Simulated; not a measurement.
# La4Ni4In4O4, PBE +U: a self-consistent calculation at fixed positions

Program: an electronic-structure code (development build), plane waves with its own PAW datasets. The cell is a known structure type with other elements put in, at an estimated volume. It was generated, and needn't be a real material.

## Input

Lengths are in Å, energies in eV and positions fractional. Keys for the starting density, mixing and convergence are left out.

```yaml
crystal:
  lattice:
    - [8.30602103, 0.0, 0.0]
    - [0.0, 4.15301051, 0.0]
    - [0.0, 0.0, 9.23493096]
  atoms:
    - { symbol: La, position: [0.125, 0.25, 0.1365] }
    - { symbol: La, position: [0.625, 0.25, 0.1365] }
    - { symbol: La, position: [0.375, 0.75, 0.8635] }
    - { symbol: La, position: [0.875, 0.75, 0.8635] }
    - { symbol: Ni, position: [0.375, 0.25, 0.5], spin: 2.0 }
    - { symbol: Ni, position: [0.875, 0.25, 0.5], spin: -2.0 }
    - { symbol: Ni, position: [0.125, 0.75, 0.5], spin: 2.0 }
    - { symbol: Ni, position: [0.625, 0.75, 0.5], spin: -2.0 }
    - { symbol: In, position: [0.125, 0.25, 0.6625] }
    - { symbol: In, position: [0.625, 0.25, 0.6625] }
    - { symbol: In, position: [0.375, 0.75, 0.3375] }
    - { symbol: In, position: [0.875, 0.75, 0.3375] }
    - { symbol: O, position: [0.375, 0.25, 0.0] }
    - { symbol: O, position: [0.875, 0.25, 0.0] }
    - { symbol: O, position: [0.125, 0.75, 0.0] }
    - { symbol: O, position: [0.625, 0.75, 0.0] }
kpoints:
  mp_grid: { grid: [2, 4, 2], shift: [0.5, 0.5, 0.5] }
magnetization:
  spin_polarized: true
scf:
  occupations: { method: fermi_dirac, width: 0.1002 }
hamiltonian:
  pseudopotentials: { kind: paw }
  xc: pbe
  hubbard:
    projectors: all-electron-ortho-atomic
    sites: [{ species: Ni, l: d, u_eff: 6.84 }]
basis:
  ecutwfc: 420
```

## Result

- Free energy: -73024.1682 eV per cell, -4564.0105 eV per atom (its zero depends on the PAW datasets)
- Energy extrapolated to zero smearing: -73024.0992 eV per cell
- Valence electrons: 192
- k-points at the start of the run: 8 (the crystal's symmetry wasn't imposed)
- Spin: collinear
- Total spin moment of the cell: about 0.0 μB

Electrons near each atom are the smooth valence density's integral over a sphere (radii in Å: La 1.40, Ni 1.38, In 1.40, O 0.95). The spheres may overlap, only waves up to 11 Å⁻¹ are summed, and the values aren't ionic charges. The spin moments are the program's own, from other spheres that don't overlap.

| Atom | Electrons | Spin moment, μB |
|---|---|---|
| La 1 | 8.19 | 0.00 |
| La 2 | 8.19 | 0.00 |
| La 3 | 8.19 | 0.00 |
| La 4 | 8.19 | 0.00 |
| Ni 5 | 17.49 | 0.97 |
| Ni 6 | 17.49 | -0.97 |
| Ni 7 | 17.49 | 0.97 |
| Ni 8 | 17.49 | -0.97 |
| In 9 | 11.69 | -0.01 |
| In 10 | 11.69 | 0.01 |
| In 11 | 11.69 | -0.01 |
| In 12 | 11.69 | 0.01 |
| O 13 | 5.65 | 0.00 |
| O 14 | 5.65 | 0.00 |
| O 15 | 5.65 | 0.00 |
| O 16 | 5.65 | 0.00 |

Long-wave Fourier components of the smooth valence density, as its integral over the cell times exp(-iG·r), in electrons:

| h k l | d, Å | Re | Im |
|---|---|---|---|
| 0 0 1 | 9.235 | -46.3 | 0.00 |
| 0 0 2 | 4.617 | 62.9 | 0.00 |
| 2 0 1 | 3.788 | 13.8 | 0.00 |
| 2 0 -1 | 3.788 | -13.8 | 0.00 |
| 0 1 1 | 3.788 | 13.8 | 0.00 |
| 0 1 -1 | 3.788 | -13.8 | 0.00 |
| 2 0 2 | 3.088 | -44.2 | 0.00 |
| 2 0 -2 | 3.088 | 44.2 | 0.00 |
| 0 1 2 | 3.088 | -44.2 | -0.01 |
| 0 1 -2 | 3.088 | 44.2 | 0.01 |
| 0 0 3 | 3.078 | -19.5 | 0.00 |
| 2 1 0 | 2.937 | 26.8 | 0.00 |
| 2 -1 0 | 2.937 | -26.8 | 0.00 |
| 2 1 1 | 2.799 | -29.8 | 0.00 |

This state isn't known to be the ground state.
